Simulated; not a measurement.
# Si4N6Na2, PBE: a self-consistent calculation at fixed positions

Program: an electronic-structure code (development build), plane waves with its own PAW datasets. The cell is strained, with displaced atoms. It was generated, and needn't be a real material.

## Input

Lengths are in Å, energies in eV and positions fractional. Keys for the starting density, mixing and convergence are left out.

```yaml
crystal:
  lattice:
    - [4.672738, 2.707874, -0.042115]
    - [4.662575, -2.690386, -0.061474]
    - [0.05337, -0.017163, -4.800864]
  atoms:
    - { symbol: Si, position: [0.015656, 0.3374, 0.996868] }
    - { symbol: Si, position: [0.959693, 0.690787, 0.514182] }
    - { symbol: Si, position: [0.683259, 0.96252, 0.986673] }
    - { symbol: Si, position: [0.329135, 0.041638, 0.517281] }
    - { symbol: "N", position: [0.108547, 0.361833, 0.641938] }
    - { symbol: "N", position: [0.918203, 0.621696, 0.100506] }
    - { symbol: "N", position: [0.647406, 0.901462, 0.610704] }
    - { symbol: "N", position: [0.363533, 0.047236, 0.11458] }
    - { symbol: "N", position: [0.188275, 0.801268, 0.51905] }
    - { symbol: "N", position: [0.788024, 0.198143, 0.032904] }
    - { symbol: Na, position: [0.365938, 0.656315, 0.055687] }
    - { symbol: Na, position: [0.642533, 0.347413, 0.525589] }
kpoints:
  mp_grid: { grid: [4, 4, 4], shift: [0.0, 0.5, 0.0] }
magnetization:
  spin_polarized: false
scf:
  occupations: { method: fermi_dirac }
  lower_state_search: "off"
hamiltonian:
  pseudopotentials: { kind: paw }
  xc: pbe
basis:
  ecutwfc: 420
```

## Result

- Free energy: -7827.0659 eV per cell, -652.2555 eV per atom (its zero depends on the PAW datasets)
- Energy extrapolated to zero smearing: -7827.0659 eV per cell
- Valence electrons: 64
- k-points at the start of the run: 32
- Spin: not polarised

Electrons near each atom are the smooth valence density's integral over a sphere (radii in Å: Si 1.40, N 1.02, Na 1.40). The spheres may overlap, only waves up to 11 Å⁻¹ are summed, and the values aren't ionic charges.

| Atom | Electrons |
|---|---|
| Si 1 | 6.46 |
| Si 2 | 6.41 |
| Si 3 | 6.01 |
| Si 4 | 5.97 |
| N 5 | 5.47 |
| N 6 | 5.51 |
| N 7 | 5.58 |
| N 8 | 5.28 |
| N 9 | 5.20 |
| N 10 | 5.21 |
| Na 11 | 8.64 |
| Na 12 | 8.48 |

Long-wave Fourier components of the smooth valence density, as the integral over the cell of the density times exp(-iG·r), in electrons:

| h k l | d, Å | Re | Im |
|---|---|---|---|
| 0 0 1 | 4.800 | 0.40 | -0.41 |
| 1 0 0 | 4.681 | -3.05 | 0.40 |
| 1 1 0 | 4.667 | 2.40 | -0.43 |
| 0 1 0 | 4.665 | -1.75 | 1.21 |
| 1 1 1 | 3.384 | -2.12 | -5.41 |
| 0 1 1 | 3.375 | 3.09 | 3.58 |
| 1 0 1 | 3.359 | -2.13 | -1.17 |
| 1 0 -1 | 3.343 | 2.54 | -4.12 |
| 0 1 -1 | 3.317 | -3.58 | 3.59 |
| 1 1 -1 | 3.309 | 0.75 | 0.13 |
| 2 1 0 | 2.700 | -13.1 | 1.66 |
| 1 -1 0 | 2.699 | -11.8 | 0.10 |
| 1 2 0 | 2.691 | -8.45 | -1.15 |
| 0 0 2 | 2.400 | 18.7 | -19.1 |

This state isn't known to be the ground state.
